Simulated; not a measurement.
# PdHgCl6Cs2, r2SCAN: a self-consistent calculation at fixed positions

Program: an electronic-structure code (development build), plane waves with its own PAW datasets. The cell is strained, with displaced atoms. It was generated, and needn't be a real material.

## Input

Lengths are in Å, energies in eV and positions fractional. Keys for the starting density, mixing and convergence are left out.

```yaml
crystal:
  lattice:
    - [0.10863, 7.60251, -0.078857]
    - [7.417942, 0.10863, -0.102093]
    - [3.837974, 3.913259, -5.562004]
  atoms:
    - { symbol: Pd, position: [0.000926, 0.996236, 0.010997] }
    - { symbol: Hg, position: [0.51201, 0.513279, 0.983775] }
    - { symbol: Cl, position: [0.283126, 0.288212, 0.421813] }
    - { symbol: Cl, position: [0.717655, 0.716843, 0.562621] }
    - { symbol: Cs, position: [0.750857, 0.247521, 0.499054] }
    - { symbol: Cs, position: [0.258631, 0.758608, 0.490721] }
    - { symbol: Cl, position: [0.226325, 0.222492, 0.982412] }
    - { symbol: Cl, position: [0.21278, 0.772054, 0.011802] }
    - { symbol: Cl, position: [0.789032, 0.786641, 0.993602] }
    - { symbol: Cl, position: [0.799653, 0.224917, 0.983657] }
kpoints:
  mp_grid: { grid: [3, 3, 4], shift: [0.5, 0.0, 0.0] }
magnetization:
  spin_polarized: false
scf:
  occupations: { method: fermi_dirac }
  lower_state_search: "off"
hamiltonian:
  pseudopotentials: { kind: paw }
  xc: r2scan
basis:
  ecutwfc: 500
```

## Result

- Free energy: -38700.6177 eV per cell, -3870.0618 eV per atom (its zero depends on the PAW datasets)
- Energy extrapolated to zero smearing: -38700.6176 eV per cell
- Valence electrons: 98
- k-points at the start of the run: 19
- Spin: not polarised

Electrons near each atom are the smooth valence density's integral over a sphere (radii in Å: Pd 1.40, Hg 1.40, Cl 1.28, Cs 1.40). The spheres may overlap, only waves up to 11 Å⁻¹ are summed, and the values aren't ionic charges.

| Atom | Electrons |
|---|---|
| Pd 1 | 17.43 |
| Hg 2 | 18.54 |
| Cl 3 | 6.20 |
| Cl 4 | 6.24 |
| Cs 5 | 6.67 |
| Cs 6 | 6.67 |
| Cl 7 | 6.26 |
| Cl 8 | 6.27 |
| Cl 9 | 6.23 |
| Cl 10 | 6.28 |

Long-wave Fourier components of the smooth valence density, as its integral over the cell times exp(-iG·r), in electrons:

| h k l | d, Å | Re | Im |
|---|---|---|---|
| 1 0 1 | 6.301 | 0.59 | -1.75 |
| 0 1 1 | 6.215 | 1.40 | -0.91 |
| 1 0 0 | 6.182 | 1.36 | 0.98 |
| 0 1 0 | 6.061 | 0.50 | 1.79 |
| 0 0 1 | 5.469 | 32.6 | 0.77 |
| 1 1 1 | 5.384 | 32.5 | -1.36 |
| 1 -1 0 | 5.232 | 32.3 | 0.24 |
| 1 1 2 | 3.904 | 29.9 | -2.14 |
| 2 0 1 | 3.800 | 29.2 | -0.94 |
| 1 -1 -1 | 3.790 | 29.3 | -1.27 |
| 1 1 0 | 3.773 | 28.7 | -1.95 |
| 1 -1 1 | 3.771 | 28.7 | 0.76 |
| 0 2 1 | 3.707 | 28.5 | -1.55 |
| 1 0 2 | 3.314 | 7.07 | -2.79 |

This state isn't known to be the ground state.
